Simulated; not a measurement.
# AuGd, a composed functional: a self-consistent calculation at fixed positions

Program: an electronic-structure code (development build), plane waves with its own PAW datasets. The cell matches entry 2310076 of the Crystallography Open Database, at 1.000 times its volume per atom.

## Input

Lengths are in Å, energies in eV and positions fractional. Keys for the starting density, mixing and convergence are left out.

```yaml
crystal:
  lattice:
    - [3.60080096, 0.0, 0.0]
    - [0.0, 3.60080096, 0.0]
    - [0.0, 0.0, 3.60080096]
  atoms:
    - { symbol: Au, position: [0.0, 0.0, 0.0] }
    - { symbol: Gd, position: [0.5, 0.5, 0.5], spin: 7.0 }
kpoints:
  mp_grid: { grid: [3, 3, 3], shift: [0, 0, 0] }
magnetization:
  spin_polarized: true
scf:
  occupations: { method: fermi_dirac }
hamiltonian:
  pseudopotentials: { kind: paw }
  xc: { exchange: pbe, correlation: pbe, exx: { coeff: 0.126 } }
basis:
  ecutwfc: 420
```

## Result

The hybrid ran on the mesh above. Its free energy and density were then corrected to a 5×5×5 mesh, by adding the change that a PBE run showed between the two meshes.

- Free energy: -22483.6440 eV per cell, -11241.8220 eV per atom (its zero depends on the PAW datasets)
- Valence electrons: 37
- Spin: collinear
- Total spin moment of the cell: about 7.3 μB

Electrons near each atom are the smooth valence density's integral over a sphere (radii in Å: Au 1.40, Gd 1.40). The spheres may overlap, only waves up to 11 Å⁻¹ are summed, and the values aren't ionic charges. The spin moments are the program's own, from other spheres that don't overlap.

| Atom | Electrons | Spin moment, μB |
|---|---|---|
| Au 1 | 17.91 | 0.13 |
| Gd 2 | 15.69 | 7.36 |

Long-wave Fourier components of the smooth valence density, as its integral over the cell times exp(-iG·r), in electrons:

| h k l | d, Å | Re | Im |
|---|---|---|---|
| 0 0 1 | 3.601 | 1.60 | 0.00 |
| 0 1 0 | 3.601 | 1.60 | 0.00 |
| 1 0 0 | 3.601 | 1.60 | 0.00 |
| 0 1 1 | 2.546 | 18.7 | 0.00 |
| 0 1 -1 | 2.546 | 18.8 | 0.00 |
| 1 0 1 | 2.546 | 18.8 | 0.00 |
| 1 0 -1 | 2.546 | 18.7 | 0.00 |
| 1 1 0 | 2.546 | 18.8 | 0.00 |
| 1 -1 0 | 2.546 | 18.7 | 0.00 |
| 1 1 1 | 2.079 | 0.47 | 0.00 |
| 1 1 -1 | 2.079 | 0.47 | 0.00 |
| 1 -1 1 | 2.079 | 0.47 | 0.00 |
| 1 -1 -1 | 2.079 | 0.44 | 0.00 |
| 0 0 2 | 1.800 | 11.2 | 0.00 |

This state isn't known to be the ground state.
